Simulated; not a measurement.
# ZnGa, RPBE: a self-consistent calculation at fixed positions

Program: an electronic-structure code (development build), plane waves with its own PAW datasets. The cell is disordered. It was generated, and needn't be a real material.

## Input

Lengths are in Å, energies in eV and positions fractional. Keys for the starting density, mixing and convergence are left out.

```yaml
crystal:
  lattice:
    - [4.024179, -0.362633, -0.427298]
    - [0.005144, 2.638833, 0.236112]
    - [0.11875, -1.089565, 3.477116]
  atoms:
    - { symbol: Zn, position: [0.40665, 0.799001, 0.877197] }
    - { symbol: Ga, position: [0.943802, 0.098498, 0.371178] }
kpoints:
  mp_grid: { grid: [5, 7, 5], shift: [0.0, 0.5, 0.0] }
magnetization:
  spin_polarized: false
scf:
  occupations: { method: fermi_dirac, width: 0.0293 }
  lower_state_search: "off"
hamiltonian:
  pseudopotentials: { kind: paw }
  xc: rpbe
basis:
  ecutwfc: 420
```

## Result

- Free energy: -7112.8180 eV per cell, -3556.4090 eV per atom (its zero depends on the PAW datasets)
- Energy extrapolated to zero smearing: -7112.8168 eV per cell
- Valence electrons: 25
- k-points at the start of the run: 88
- Spin: not polarised

Electrons near each atom are the smooth valence density's integral over a sphere (radii in Å: Zn 1.40, Ga 1.40). The spheres may overlap, only waves up to 11 Å⁻¹ are summed, and the values aren't ionic charges.

| Atom | Electrons |
|---|---|
| Zn 1 | 11.10 |
| Ga 2 | 11.85 |

Long-wave Fourier components of the smooth valence density, as its integral over the cell times exp(-iG·r), in electrons:

| h k l | d, Å | Re | Im |
|---|---|---|---|
| 1 0 0 | 4.036 | 1.70 | -1.75 |
| 0 0 1 | 3.555 | -0.22 | -0.76 |
| 1 0 -1 | 2.756 | -15.6 | 5.27 |
| 1 0 1 | 2.587 | -4.90 | -15.1 |
| 0 1 0 | 2.574 | 9.03 | 2.50 |
| 0 1 -1 | 2.341 | 5.22 | 11.0 |
| 1 -1 0 | 2.284 | -1.20 | 10.7 |
| 1 -1 1 | 2.076 | -5.03 | -7.57 |
| 1 1 0 | 2.071 | 8.62 | -8.12 |
| 2 0 0 | 2.018 | 7.79 | 10.4 |
| 1 1 -1 | 1.977 | -6.25 | 0.47 |
| 0 1 1 | 1.898 | -9.22 | 4.18 |
| 2 0 -1 | 1.805 | -0.99 | 2.96 |
| 1 -1 -1 | 1.798 | -7.00 | 4.76 |

This state isn't known to be the ground state.
